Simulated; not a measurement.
# Au2B2Ce, a composed functional: a self-consistent calculation at fixed positions

Program: an electronic-structure code (development build), plane waves with its own PAW datasets. The cell is a known structure type with other elements put in, at an estimated volume. It was generated, and needn't be a real material.

## Input

Lengths are in Å, energies in eV and positions fractional. Keys for the starting density, mixing and convergence are left out.

```yaml
crystal:
  lattice:
    - [0.0, 4.087835, 0.0]
    - [4.087835, 0.0, 0.0]
    - [2.043917, 2.043917, -4.838121]
  atoms:
    - { symbol: Au, position: [0.75, 0.25, 0.5] }
    - { symbol: Au, position: [0.25, 0.75, 0.5] }
    - { symbol: B, position: [0.39, 0.39, 0.22] }
    - { symbol: B, position: [0.61, 0.61, 0.78] }
    - { symbol: Ce, position: [0.0, 0.0, 0.0] }
kpoints:
  mp_grid: { grid: [3, 3, 2], shift: [0, 0, 0] }
magnetization:
  spin_polarized: false
scf:
  occupations: { method: cold, width: 0.0881 }
hamiltonian:
  pseudopotentials: { kind: paw }
  xc:
    exchange: pbe
    correlation: pbe
    exx: { coeff: 0.353, omega: 0.148 }
basis:
  ecutwfc: 420
```

## Result

The hybrid ran on the mesh above. Its free energy and density were then corrected to a 5×5×4 mesh, by adding the change that a PBE run showed between the two meshes.

- Free energy: -33198.5348 eV per cell, -6639.7070 eV per atom (its zero depends on the PAW datasets)
- Valence electrons: 56
- k-points at the start of the run: 8
- Spin: not polarised

Electrons near each atom are the smooth valence density's integral over a sphere (radii in Å: Au 1.40, B 1.15, Ce 1.40). The spheres may overlap, only waves up to 11 Å⁻¹ are summed, and the values aren't ionic charges.

| Atom | Electrons |
|---|---|
| Au 1 | 18.05 |
| Au 2 | 18.05 |
| B 3 | 2.45 |
| B 4 | 2.45 |
| Ce 5 | 9.09 |

Long-wave Fourier components of the smooth valence density, as its integral over the cell times exp(-iG·r), in electrons:

| h k l | d, Å | Re | Im |
|---|---|---|---|
| 0 0 1 | 4.838 | -22.4 | 0.00 |
| 0 1 0 | 3.766 | 3.34 | 0.00 |
| 0 1 1 | 3.766 | 3.34 | 0.00 |
| 1 0 0 | 3.766 | 3.34 | 0.00 |
| 1 0 1 | 3.766 | 3.34 | 0.00 |
| 1 1 1 | 2.890 | -16.3 | 0.00 |
| 1 -1 0 | 2.890 | -16.3 | 0.00 |
| 0 1 -1 | 2.532 | 3.81 | 0.00 |
| 1 0 -1 | 2.532 | 3.81 | 0.00 |
| 0 1 2 | 2.532 | 3.81 | 0.00 |
| 1 0 2 | 2.532 | 3.81 | 0.00 |
| 1 1 0 | 2.481 | 22.4 | 0.00 |
| 1 1 2 | 2.481 | 22.4 | 0.00 |
| 1 -1 1 | 2.481 | 22.4 | 0.00 |

This state isn't known to be the ground state.
